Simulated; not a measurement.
# Rb2KF6V, r2SCAN +U: a self-consistent calculation at fixed positions

Program: an electronic-structure code (development build), plane waves with its own PAW datasets. The cell is strained, with displaced atoms. It was generated, and needn't be a real material.

## Input

Lengths are in Å, energies in eV and positions fractional. Keys for the starting density, mixing and convergence are left out.

```yaml
crystal:
  lattice:
    - [-0.142317, 4.450494, 4.607492]
    - [4.393086, -0.029818, 4.494993]
    - [4.443093, 4.388001, -0.079825]
  atoms:
    - { symbol: Rb, position: [0.26145, 0.249796, 0.25263] }
    - { symbol: Rb, position: [0.720078, 0.736889, 0.749697] }
    - { symbol: K, position: [0.504127, 0.506066, 0.491936] }
    - { symbol: F, position: [0.776236, 0.235957, 0.218975] }
    - { symbol: F, position: [0.201636, 0.786009, 0.239051] }
    - { symbol: F, position: [0.223542, 0.779901, 0.805225] }
    - { symbol: F, position: [0.781575, 0.207472, 0.784817] }
    - { symbol: F, position: [0.224564, 0.205934, 0.788684] }
    - { symbol: F, position: [0.815669, 0.787922, 0.17677] }
    - { symbol: V, position: [0.989251, 0.996069, 0.997246] }
kpoints:
  mp_grid: { grid: [4, 4, 4], shift: [0.5, 0.5, 0.5] }
magnetization:
  spin_polarized: true
scf:
  occupations: { method: cold, width: 0.018 }
hamiltonian:
  pseudopotentials: { kind: paw }
  xc: r2scan
  hubbard:
    projectors: all-electron-ortho-atomic
    sites: [{ species: V, l: d, u_eff: 6.37 }]
    double_counting: amf
basis:
  ecutwfc: 500
```

## Result

- Free energy: -15891.0612 eV per cell, -1589.1061 eV per atom (its zero depends on the PAW datasets)
- Energy extrapolated to zero smearing: -15891.0612 eV per cell
- Valence electrons: 82
- k-points at the start of the run: 32
- Spin: collinear
- Total spin moment of the cell: about 0.0 μB

Electrons near each atom are the smooth valence density's integral over a sphere (radii in Å: Rb 1.40, K 1.40, F 0.96, V 1.40). The spheres may overlap, only waves up to 11 Å⁻¹ are summed, and the values aren't ionic charges. The spin moments are the program's own, from other spheres that don't overlap.

| Atom | Electrons | Spin moment, μB |
|---|---|---|
| Rb 1 | 7.43 | 0.00 |
| Rb 2 | 7.44 | 0.00 |
| K 3 | 7.90 | 0.00 |
| F 4 | 6.73 | 0.01 |
| F 5 | 6.74 | 0.01 |
| F 6 | 6.78 | 0.01 |
| F 7 | 6.78 | 0.02 |
| F 8 | 6.73 | -0.01 |
| F 9 | 6.82 | -0.03 |
| V 10 | 13.29 | 0.00 |

Eigenvalues of the Hubbard occupation matrices (spin up; spin down):

- V 10 3d: 0.07 0.10 0.17 0.21 0.99; 0.07 0.10 0.19 0.20 0.99

Long-wave Fourier components of the smooth valence density, as its integral over the cell times exp(-iG·r), in electrons:

| h k l | d, Å | Re | Im |
|---|---|---|---|
| 1 0 0 | 5.321 | 11.0 | 0.43 |
| 0 0 1 | 5.222 | 13.4 | -0.09 |
| 0 1 0 | 5.151 | 11.4 | 0.48 |
| 1 1 1 | 5.103 | 13.4 | 0.91 |
| 1 1 0 | 4.588 | 19.7 | 0.78 |
| 0 1 1 | 4.486 | 18.4 | 2.50 |
| 1 0 1 | 4.433 | 18.4 | -0.54 |
| 1 0 -1 | 3.277 | 15.1 | 3.46 |
| 2 1 1 | 3.199 | 12.9 | 1.88 |
| 1 -1 0 | 3.186 | 13.1 | -1.98 |
| 0 1 -1 | 3.178 | 14.1 | 0.14 |
| 1 2 1 | 3.142 | 12.8 | 3.85 |
| 1 1 2 | 3.121 | 12.7 | 6.03 |
| 2 1 0 | 2.796 | 2.28 | 4.13 |

This state isn't known to be the ground state.
